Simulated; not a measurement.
# Pt4Sb4Fe4Rh, PBE: a self-consistent calculation at fixed positions

Program: an electronic-structure code (development build), plane waves with its own PAW datasets. The cell is a crystal's, with a point defect. It was generated, and needn't be a real material.

## Input

Lengths are in Å, energies in eV and positions fractional. Keys for the starting density, mixing and convergence are left out.

```yaml
crystal:
  lattice:
    - [6.359433, -0.015368, 0.056202]
    - [-0.015368, 6.329216, -0.208021]
    - [0.056202, -0.208021, 6.525659]
  atoms:
    - { symbol: Pt, position: [0.999026, 0.010556, 0.997841] }
    - { symbol: Pt, position: [0.479969, 0.997243, 0.508592] }
    - { symbol: Pt, position: [0.510367, 0.506955, 0.010908] }
    - { symbol: Pt, position: [0.997975, 0.502515, 0.489007] }
    - { symbol: Sb, position: [0.372967, 0.372056, 0.382273] }
    - { symbol: Sb, position: [0.148581, 0.619193, 0.875299] }
    - { symbol: Sb, position: [0.876014, 0.138648, 0.634594] }
    - { symbol: Sb, position: [0.632886, 0.864545, 0.130699] }
    - { symbol: Fe, position: [0.624662, 0.611849, 0.634054] }
    - { symbol: Fe, position: [0.884588, 0.381821, 0.11478] }
    - { symbol: Fe, position: [0.122568, 0.868392, 0.390734] }
    - { symbol: Fe, position: [0.38682, 0.126047, 0.883194] }
    - { symbol: Rh, position: [0.20877, 0.289418, 0.660976] }
kpoints:
  mp_grid: { grid: [3, 3, 3], shift: [0.5, 0.5, 0.0] }
magnetization:
  spin_polarized: false
scf:
  occupations: { method: fermi_dirac }
  lower_state_search: "off"
hamiltonian:
  pseudopotentials: { kind: paw }
  xc: pbe
basis:
  ecutwfc: 420
```

## Result

- Free energy: -100343.3920 eV per cell, -7718.7225 eV per atom (its zero depends on the PAW datasets)
- Energy extrapolated to zero smearing: -100342.8966 eV per cell
- Valence electrons: 213
- k-points at the start of the run: 14
- Spin: not polarised

Electrons near each atom are the smooth valence density's integral over a sphere (radii in Å: Pt 1.40, Sb 1.40, Fe 1.40, Rh 1.40). The spheres may overlap, only waves up to 11 Å⁻¹ are summed, and the values aren't ionic charges.

| Atom | Electrons |
|---|---|
| Pt 1 | 16.99 |
| Pt 2 | 17.06 |
| Pt 3 | 17.14 |
| Pt 4 | 17.35 |
| Sb 5 | 13.54 |
| Sb 6 | 13.22 |
| Sb 7 | 13.31 |
| Sb 8 | 13.14 |
| Fe 9 | 15.23 |
| Fe 10 | 15.31 |
| Fe 11 | 15.29 |
| Fe 12 | 15.71 |
| Rh 13 | 17.47 |

Long-wave Fourier components of the smooth valence density, as its integral over the cell times exp(-iG·r), in electrons:

| h k l | d, Å | Re | Im |
|---|---|---|---|
| 0 0 1 | 6.515 | -7.42 | 14.2 |
| 1 0 0 | 6.359 | 3.23 | -16.0 |
| 0 1 0 | 6.319 | -7.08 | -15.3 |
| 0 1 -1 | 4.690 | -12.2 | 3.19 |
| 1 0 1 | 4.590 | 8.48 | 8.26 |
| 1 0 -1 | 4.512 | -14.2 | 13.4 |
| 1 -1 0 | 4.491 | 11.3 | 2.28 |
| 1 1 0 | 4.473 | -12.9 | -8.12 |
| 0 1 1 | 4.396 | 14.5 | 0.77 |
| 1 -1 1 | 3.802 | 8.45 | 12.7 |
| 1 1 -1 | 3.747 | 22.7 | 8.61 |
| 1 1 1 | 3.631 | 24.6 | -10.5 |
| 1 -1 -1 | 3.601 | 18.2 | -8.51 |
| 0 0 2 | 3.257 | 44.3 | -11.3 |

This state isn't known to be the ground state.
